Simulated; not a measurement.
# In2Li2, PBE: a self-consistent calculation at fixed positions

Program: an electronic-structure code (development build), plane waves with its own PAW datasets. The cell is strained, with displaced atoms. It was generated, and needn't be a real material.

## Input

Lengths are in Å, energies in eV and positions fractional. Keys for the starting density, mixing and convergence are left out.

```yaml
crystal:
  lattice:
    - [-0.013692, 3.520456, 3.613746]
    - [3.326514, 0.1325, 3.467554]
    - [3.463292, 3.511043, -0.004279]
  atoms:
    - { symbol: In, position: [0.986891, 0.014874, 0.012861] }
    - { symbol: In, position: [0.224858, 0.273317, 0.255676] }
    - { symbol: Li, position: [0.473225, 0.508488, 0.518966] }
    - { symbol: Li, position: [0.737601, 0.726679, 0.765772] }
kpoints:
  mp_grid: { grid: [5, 5, 5], shift: [0.0, 0.0, 0.0] }
magnetization:
  spin_polarized: false
scf:
  occupations: { method: fermi_dirac }
  lower_state_search: "off"
hamiltonian:
  pseudopotentials: { kind: paw }
  xc: pbe
basis:
  ecutwfc: 420
```

## Result

- Free energy: -11605.9868 eV per cell, -2901.4967 eV per atom (its zero depends on the PAW datasets)
- Energy extrapolated to zero smearing: -11605.9613 eV per cell
- Valence electrons: 32
- k-points at the start of the run: 63
- Spin: not polarised

Electrons near each atom are the smooth valence density's integral over a sphere (radii in Å: In 1.40, Li 1.40). The spheres may overlap, only waves up to 11 Å⁻¹ are summed, and the values aren't ionic charges.

| Atom | Electrons |
|---|---|
| In 1 | 11.50 |
| In 2 | 11.49 |
| Li 3 | 2.54 |
| Li 4 | 2.56 |

Long-wave Fourier components of the smooth valence density, as its integral over the cell times exp(-iG·r), in electrons:

| h k l | d, Å | Re | Im |
|---|---|---|---|
| 1 0 0 | 4.058 | 8.60 | -6.75 |
| 0 0 1 | 4.050 | 7.16 | -7.80 |
| 1 1 1 | 4.041 | 7.74 | 6.43 |
| 0 1 0 | 3.839 | 5.36 | -7.72 |
| 1 1 0 | 3.538 | 0.04 | -0.43 |
| 1 0 1 | 3.446 | 0.06 | -0.86 |
| 0 1 1 | 3.398 | -0.02 | -0.39 |
| 2 1 1 | 2.522 | 15.9 | 1.40 |
| 1 0 -1 | 2.507 | 15.6 | 2.99 |
| 1 1 2 | 2.466 | 15.5 | -1.58 |
| 0 1 -1 | 2.418 | 15.2 | -0.24 |
| 1 2 1 | 2.398 | 14.9 | -1.76 |
| 1 -1 0 | 2.375 | 14.6 | 3.04 |
| 2 1 0 | 2.165 | 3.33 | 3.63 |

This state isn't known to be the ground state.
